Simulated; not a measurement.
# Mn2Sb4, a composed functional: a self-consistent calculation at fixed positions

Program: an electronic-structure code (development build), plane waves with its own PAW datasets. The cell is a known structure type with other elements put in, at an estimated volume. It was generated, and needn't be a real material.

## Input

Lengths are in Å, energies in eV and positions fractional. Keys for the starting density, mixing and convergence are left out.

```yaml
crystal:
  lattice:
    - [5.82953578, 0.0, 0.0]
    - [0.0, 6.53394155, 0.0]
    - [0.0, 0.0, 3.19551045]
  atoms:
    - { symbol: Mn, position: [0.0, 0.0, 0.0], spin: 4.5 }
    - { symbol: Mn, position: [0.5, 0.5, 0.5], spin: -4.5 }
    - { symbol: Sb, position: [0.188, 0.357, 0.0] }
    - { symbol: Sb, position: [0.812, 0.643, 0.0] }
    - { symbol: Sb, position: [0.688, 0.143, 0.5] }
    - { symbol: Sb, position: [0.312, 0.857, 0.5] }
kpoints:
  mp_grid: { grid: [3, 3, 6], shift: [0, 0, 0] }
magnetization:
  spin_polarized: true
scf:
  occupations: { method: gaussian, width: 0.1487 }
hamiltonian:
  pseudopotentials: { kind: paw }
  xc:
    exchange: pbe
    correlation: pbe
    exx: { coeff: 0.481, omega: 0.209 }
basis:
  ecutwfc: 420
```

## Result

- Free energy: -33765.6960 eV per cell, -5627.6160 eV per atom (its zero depends on the PAW datasets)
- Energy extrapolated to zero smearing: -33765.6848 eV per cell
- Valence electrons: 90
- k-points at the start of the run: 20
- Spin: collinear
- Total spin moment of the cell: about 0.0 μB

Electrons near each atom are the smooth valence density's integral over a sphere (radii in Å: Mn 1.40, Sb 1.40). The spheres may overlap, only waves up to 11 Å⁻¹ are summed, and the values aren't ionic charges. The spin moments are the program's own, from other spheres that don't overlap.

| Atom | Electrons | Spin moment, μB |
|---|---|---|
| Mn 1 | 14.62 | 4.02 |
| Mn 2 | 14.62 | -4.02 |
| Sb 3 | 13.28 | 0.06 |
| Sb 4 | 13.28 | 0.06 |
| Sb 5 | 13.28 | -0.06 |
| Sb 6 | 13.28 | -0.06 |

Long-wave Fourier components of the smooth valence density, as its integral over the cell times exp(-iG·r), in electrons:

| h k l | d, Å | Re | Im |
|---|---|---|---|
| 1 1 0 | 4.350 | 14.0 | 0.00 |
| 1 -1 0 | 4.350 | 14.0 | 0.00 |
| 0 2 0 | 3.267 | 13.2 | 0.00 |
| 2 0 0 | 2.915 | -4.30 | 0.00 |
| 0 1 1 | 2.871 | -1.16 | 0.00 |
| 0 1 -1 | 2.871 | -1.16 | 0.00 |
| 1 2 0 | 2.850 | 30.6 | 0.00 |
| 1 -2 0 | 2.850 | -30.6 | 0.00 |
| 1 0 1 | 2.802 | 32.6 | 0.00 |
| 1 0 -1 | 2.802 | 32.6 | 0.00 |
| 2 1 0 | 2.662 | -17.6 | 0.00 |
| 2 -1 0 | 2.662 | 17.6 | 0.00 |
| 1 1 1 | 2.575 | -22.4 | 0.00 |
| 1 1 -1 | 2.575 | -22.4 | 0.00 |

This state isn't known to be the ground state.
